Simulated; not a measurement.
# N4Al8C3, a composed functional: a self-consistent calculation at fixed positions

Program: an electronic-structure code (development build), plane waves with its own PAW datasets. The cell is strained, with displaced atoms. It was generated, and needn't be a real material.

## Input

Lengths are in Å, energies in eV and positions fractional. Keys for the starting density, mixing and convergence are left out.

```yaml
crystal:
  lattice:
    - [3.275643, 0.027467, 0.06075]
    - [-1.614034, 2.632785, -0.09539]
    - [0.331437, -2.193517, 18.219809]
  atoms:
    - { symbol: "N", position: [0.1809, 0.265869, 0.297453] }
    - { symbol: "N", position: [0.001148, 0.865571, 0.682102] }
    - { symbol: Al, position: [0.134606, 0.302176, 0.452584] }
    - { symbol: Al, position: [0.820268, 0.729723, 0.542384] }
    - { symbol: "N", position: [0.733762, 0.404055, 0.176693] }
    - { symbol: "N", position: [0.287703, 0.583203, 0.824632] }
    - { symbol: Al, position: [0.791283, 0.578188, 0.324405] }
    - { symbol: Al, position: [0.346487, 0.545078, 0.662469] }
    - { symbol: C, position: [0.87421, 0.608219, 0.444943] }
    - { symbol: C, position: [0.216154, 0.285492, 0.557004] }
    - { symbol: Al, position: [0.752068, 0.403405, 0.055316] }
    - { symbol: Al, position: [0.284309, 0.636384, 0.933727] }
    - { symbol: Al, position: [0.020516, 0.13605, 0.201477] }
    - { symbol: Al, position: [0.050176, 0.974874, 0.806576] }
    - { symbol: C, position: [0.008449, 0.020143, 0.999108] }
kpoints:
  mp_grid: { grid: [6, 7, 1], shift: [0.0, 0.0, 0.5] }
magnetization:
  spin_polarized: false
scf:
  occupations: { method: cold, width: 0.0184 }
  lower_state_search: "off"
hamiltonian:
  pseudopotentials: { kind: paw }
  xc: { exchange: rpbe, correlation: pbe }
basis:
  ecutwfc: 420
```

## Result

- Free energy: -6620.1863 eV per cell, -441.3458 eV per atom (its zero depends on the PAW datasets)
- Energy extrapolated to zero smearing: -6620.1862 eV per cell
- Valence electrons: 56
- k-points at the start of the run: 22
- Spin: not polarised

Electrons near each atom are the smooth valence density's integral over a sphere (radii in Å: N 1.02, Al 1.40, C 1.06). The spheres may overlap, only waves up to 11 Å⁻¹ are summed, and the values aren't ionic charges.

| Atom | Electrons |
|---|---|
| N 1 | 5.24 |
| N 2 | 5.10 |
| Al 3 | 4.21 |
| Al 4 | 4.70 |
| N 5 | 5.11 |
| N 6 | 5.22 |
| Al 7 | 3.20 |
| Al 8 | 3.55 |
| C 9 | 4.43 |
| C 10 | 4.48 |
| Al 11 | 2.54 |
| Al 12 | 2.59 |
| Al 13 | 4.00 |
| Al 14 | 3.68 |
| C 15 | 3.95 |

Long-wave Fourier components of the smooth valence density, as its integral over the cell times exp(-iG·r), in electrons:

| h k l | d, Å | Re | Im |
|---|---|---|---|
| 0 0 1 | 18.151 | -3.74 | -0.24 |
| 0 0 2 | 9.075 | -1.89 | -0.60 |
| 0 0 3 | 6.050 | -1.42 | 2.61 |
| 0 0 4 | 4.538 | 3.88 | 0.33 |
| 0 0 5 | 3.630 | 2.52 | -3.07 |
| 0 0 6 | 3.025 | 10.9 | 1.54 |
| 1 0 0 | 2.804 | 9.28 | -3.95 |
| 1 0 -1 | 2.790 | -7.43 | 0.76 |
| 1 -1 1 | 2.762 | -6.24 | 2.87 |
| 1 0 1 | 2.753 | 2.68 | 1.90 |
| 1 -1 0 | 2.749 | 7.51 | -1.50 |
| 1 0 -2 | 2.713 | -3.46 | 3.05 |
| 1 -1 2 | 2.713 | -4.21 | -1.93 |
| 1 -1 -1 | 2.675 | -0.23 | 1.18 |

This state isn't known to be the ground state.
